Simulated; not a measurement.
# Gd2NiO5Ba, PBE: a self-consistent calculation at fixed positions

Program: an electronic-structure code (development build), plane waves with its own PAW datasets. The cell is strained, with displaced atoms. It was generated, and needn't be a real material.

## Input

Lengths are in Å, energies in eV and positions fractional. Keys for the starting density, mixing and convergence are left out.

```yaml
crystal:
  lattice:
    - [-0.046173, 5.893694, 0.003163]
    - [3.838044, -0.029949, -0.004932]
    - [1.903422, 2.928758, -5.838164]
  atoms:
    - { symbol: Gd, position: [0.201403, 0.197133, 0.601189] }
    - { symbol: Gd, position: [0.793206, 0.800058, 0.410559] }
    - { symbol: Ni, position: [0.003412, 0.497682, 0.001239] }
    - { symbol: O, position: [0.386091, 0.648033, 0.710706] }
    - { symbol: O, position: [0.905885, 0.658912, 0.705609] }
    - { symbol: O, position: [0.614756, 0.35999, 0.292416] }
    - { symbol: O, position: [0.093315, 0.361097, 0.292351] }
    - { symbol: O, position: [0.006119, 0.004536, 0.996782] }
    - { symbol: Ba, position: [0.498221, 0.000976, 0.000233] }
kpoints:
  mp_grid: { grid: [4, 5, 3], shift: [0.5, 0.5, 0.5] }
magnetization:
  spin_polarized: false
scf:
  occupations: { method: fermi_dirac }
  lower_state_search: "off"
hamiltonian:
  pseudopotentials: { kind: paw }
  xc: pbe
basis:
  ecutwfc: 420
```

## Result

- Free energy: -33286.8548 eV per cell, -3698.5394 eV per atom (its zero depends on the PAW datasets)
- Energy extrapolated to zero smearing: -33286.0343 eV per cell
- Valence electrons: 94
- k-points at the start of the run: 30
- Spin: not polarised

Electrons near each atom are the smooth valence density's integral over a sphere (radii in Å: Gd 1.40, Ni 1.38, O 0.95, Ba 1.40). The spheres may overlap, only waves up to 11 Å⁻¹ are summed, and the values aren't ionic charges.

| Atom | Electrons |
|---|---|
| Gd 1 | 15.91 |
| Gd 2 | 15.90 |
| Ni 3 | 17.85 |
| O 4 | 5.61 |
| O 5 | 5.60 |
| O 6 | 5.59 |
| O 7 | 5.59 |
| O 8 | 5.71 |
| Ba 9 | 7.35 |

Long-wave Fourier components of the smooth valence density, as its integral over the cell times exp(-iG·r), in electrons:

| h k l | d, Å | Re | Im |
|---|---|---|---|
| 0 0 1 | 5.837 | -1.59 | 0.90 |
| 1 0 0 | 5.263 | 24.2 | -0.45 |
| 1 0 1 | 5.259 | 24.7 | -1.01 |
| 0 1 1 | 3.648 | -10.7 | 0.21 |
| 0 1 0 | 3.643 | -9.46 | 0.21 |
| 1 0 -1 | 3.249 | -3.92 | -1.51 |
| 1 0 2 | 3.246 | -3.80 | 0.34 |
| 1 -1 0 | 3.239 | 8.41 | 0.53 |
| 1 1 1 | 3.193 | 7.88 | -0.23 |
| 2 0 1 | 2.947 | 24.0 | -0.89 |
| 0 0 2 | 2.919 | 13.2 | -0.53 |
| 1 -1 -1 | 2.836 | -28.6 | -0.80 |
| 1 -1 1 | 2.829 | -27.9 | 1.54 |
| 1 1 2 | 2.803 | -28.0 | 0.95 |

This state isn't known to be the ground state.
